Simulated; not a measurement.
# AuN3O6, HSE06: a self-consistent calculation at fixed positions

Program: an electronic-structure code (development build), plane waves with its own PAW datasets. The cell is a crystal's, with a point defect. It was generated, and needn't be a real material.

## Input

Lengths are in Å, energies in eV and positions fractional. Keys for the starting density, mixing and convergence are left out.

```yaml
crystal:
  lattice:
    - [3.009037, -0.027162, 0.025517]
    - [-0.113587, 4.565259, -0.001202]
    - [-1.239404, -0.093584, 5.589763]
  atoms:
    - { symbol: Au, position: [0.007281, 0.000473, 0.998262] }
    - { symbol: "N", position: [0.373614, 0.460779, 0.224659] }
    - { symbol: O, position: [0.629839, 0.524182, 0.778653] }
    - { symbol: O, position: [0.188105, 0.288743, 0.89901] }
    - { symbol: "N", position: [0.848562, 0.706026, 0.106395] }
    - { symbol: O, position: [0.477729, 0.732614, 0.475115] }
    - { symbol: O, position: [0.51521, 0.263524, 0.510677] }
    - { symbol: O, position: [0.114822, 0.789294, 0.783192] }
    - { symbol: O, position: [0.882287, 0.208896, 0.204525] }
    - { symbol: "N", position: [0.009654, 0.016457, 0.505507] }
kpoints:
  mp_grid: { grid: [4, 3, 2], shift: [0, 0, 0] }
magnetization:
  spin_polarized: false
scf:
  occupations: { method: fermi_dirac }
hamiltonian:
  pseudopotentials: { kind: paw }
  xc: hse06
basis:
  ecutwfc: 420
```

## Result

The hybrid ran on the mesh above. Its free energy and density were then corrected to a 6×4×3 mesh, by adding the change that a PBE run showed between the two meshes.

- Free energy: -17653.0574 eV per cell, -1765.3057 eV per atom (its zero depends on the PAW datasets)
- Valence electrons: 70
- k-points at the start of the run: 14
- Spin: not polarised

Electrons near each atom are the smooth valence density's integral over a sphere (radii in Å: Au 1.40, N 1.02, O 0.95). The spheres may overlap, only waves up to 11 Å⁻¹ are summed, and the values aren't ionic charges.

| Atom | Electrons |
|---|---|
| Au 1 | 22.15 |
| N 2 | 4.30 |
| O 3 | 5.25 |
| O 4 | 6.14 |
| N 5 | 5.33 |
| O 6 | 5.37 |
| O 7 | 5.40 |
| O 8 | 5.92 |
| O 9 | 6.05 |
| N 10 | 4.22 |

Long-wave Fourier components of the smooth valence density, as its integral over the cell times exp(-iG·r), in electrons:

| h k l | d, Å | Re | Im |
|---|---|---|---|
| 0 0 1 | 5.600 | 13.1 | 1.52 |
| 0 1 0 | 4.563 | 9.07 | -1.71 |
| 0 1 -1 | 3.570 | 12.4 | 0.03 |
| 0 1 1 | 3.506 | 3.47 | -1.95 |
| 1 0 0 | 2.941 | 10.7 | -1.29 |
| 1 0 -1 | 2.861 | 15.3 | -0.66 |
| 0 0 2 | 2.800 | 9.76 | 1.60 |
| 1 -1 0 | 2.515 | 18.4 | -1.08 |
| 1 -1 -1 | 2.454 | 2.81 | -1.90 |
| 1 1 0 | 2.432 | 16.5 | -1.13 |
| 0 1 -2 | 2.407 | 13.8 | -0.26 |
| 1 0 1 | 2.406 | 20.6 | -1.02 |
| 1 1 -1 | 2.396 | 1.25 | -0.39 |
| 0 1 2 | 2.367 | 14.6 | -1.75 |

This state isn't known to be the ground state.
